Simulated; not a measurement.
# Cu2Ce5Sn2Pb3, a composed functional: a self-consistent calculation at fixed positions

Program: an electronic-structure code (development build), plane waves with its own PAW datasets. The cell is a stack of two films. It was generated, and needn't be a real material.

## Input

Lengths are in Å, energies in eV and positions fractional. Keys for the starting density, mixing and convergence are left out.

```yaml
crystal:
  lattice:
    - [4.555907, -0.013208, -0.00077]
    - [2.266513, 3.9443, -0.004484]
    - [-0.00328, -0.020163, 19.49909]
  atoms:
    - { symbol: Cu, position: [0.886168, 0.742664, 0.15551] }
    - { symbol: Cu, position: [0.180877, 0.137522, 0.367024] }
    - { symbol: Ce, position: [0.603243, 0.404182, 0.050566] }
    - { symbol: Ce, position: [0.576107, 0.437276, 0.256825] }
    - { symbol: Sn, position: [0.91889, 0.739164, 0.366287] }
    - { symbol: Sn, position: [0.261077, 0.096025, 0.155859] }
    - { symbol: Ce, position: [0.250498, 0.784595, 0.479897] }
    - { symbol: Ce, position: [0.614195, 0.10644, 0.667867] }
    - { symbol: Ce, position: [0.93641, 0.454056, 0.85669] }
    - { symbol: Pb, position: [0.924746, 0.466596, 0.567518] }
    - { symbol: Pb, position: [0.291682, 0.786092, 0.755893] }
    - { symbol: Pb, position: [0.599275, 0.084288, 0.9303] }
kpoints:
  mp_grid: { grid: [5, 5, 1], shift: [0.0, 0.5, 0.0] }
magnetization:
  spin_polarized: false
scf:
  occupations: { method: fermi_dirac }
  lower_state_search: "off"
hamiltonian:
  pseudopotentials: { kind: paw }
  xc: { exchange: { slater: 0.44, pbe: 0.56 }, correlation: pbesol }
basis:
  ecutwfc: 420
```

## Result

- Free energy: -92699.0166 eV per cell, -7724.9180 eV per atom (its zero depends on the PAW datasets)
- Energy extrapolated to zero smearing: -92698.4781 eV per cell
- Valence electrons: 168
- k-points at the start of the run: 13
- Spin: not polarised

Electrons near each atom are the smooth valence density's integral over a sphere (radii in Å: Cu 1.40, Ce 1.40, Sn 1.40, Pb 1.40). The spheres may overlap, only waves up to 11 Å⁻¹ are summed, and the values aren't ionic charges.

| Atom | Electrons |
|---|---|
| Cu 1 | 18.54 |
| Cu 2 | 18.62 |
| Ce 3 | 9.31 |
| Ce 4 | 9.24 |
| Sn 5 | 12.53 |
| Sn 6 | 12.48 |
| Ce 7 | 9.43 |
| Ce 8 | 9.29 |
| Ce 9 | 9.37 |
| Pb 10 | 12.25 |
| Pb 11 | 12.23 |
| Pb 12 | 12.36 |

Long-wave Fourier components of the smooth valence density, as its integral over the cell times exp(-iG·r), in electrons:

| h k l | d, Å | Re | Im |
|---|---|---|---|
| 0 0 1 | 19.499 | -2.69 | -23.5 |
| 0 0 2 | 9.749 | -10.8 | 1.81 |
| 0 0 3 | 6.500 | -8.18 | -10.6 |
| 0 0 4 | 4.875 | -34.1 | 10.5 |
| 1 0 0 | 3.957 | 15.3 | -1.14 |
| 0 1 0 | 3.951 | 7.14 | 4.95 |
| 1 1 0 | 3.937 | -19.2 | -4.21 |
| 0 0 5 | 3.900 | 7.29 | 44.7 |
| 1 0 1 | 3.878 | -21.2 | 1.75 |
| 1 0 -1 | 3.877 | -13.2 | 32.5 |
| 0 1 -1 | 3.874 | -1.74 | 0.96 |
| 0 1 1 | 3.871 | 3.62 | -8.25 |
| 1 1 -1 | 3.860 | 0.37 | 2.13 |
| 1 1 1 | 3.858 | -2.29 | 27.8 |

This state isn't known to be the ground state.
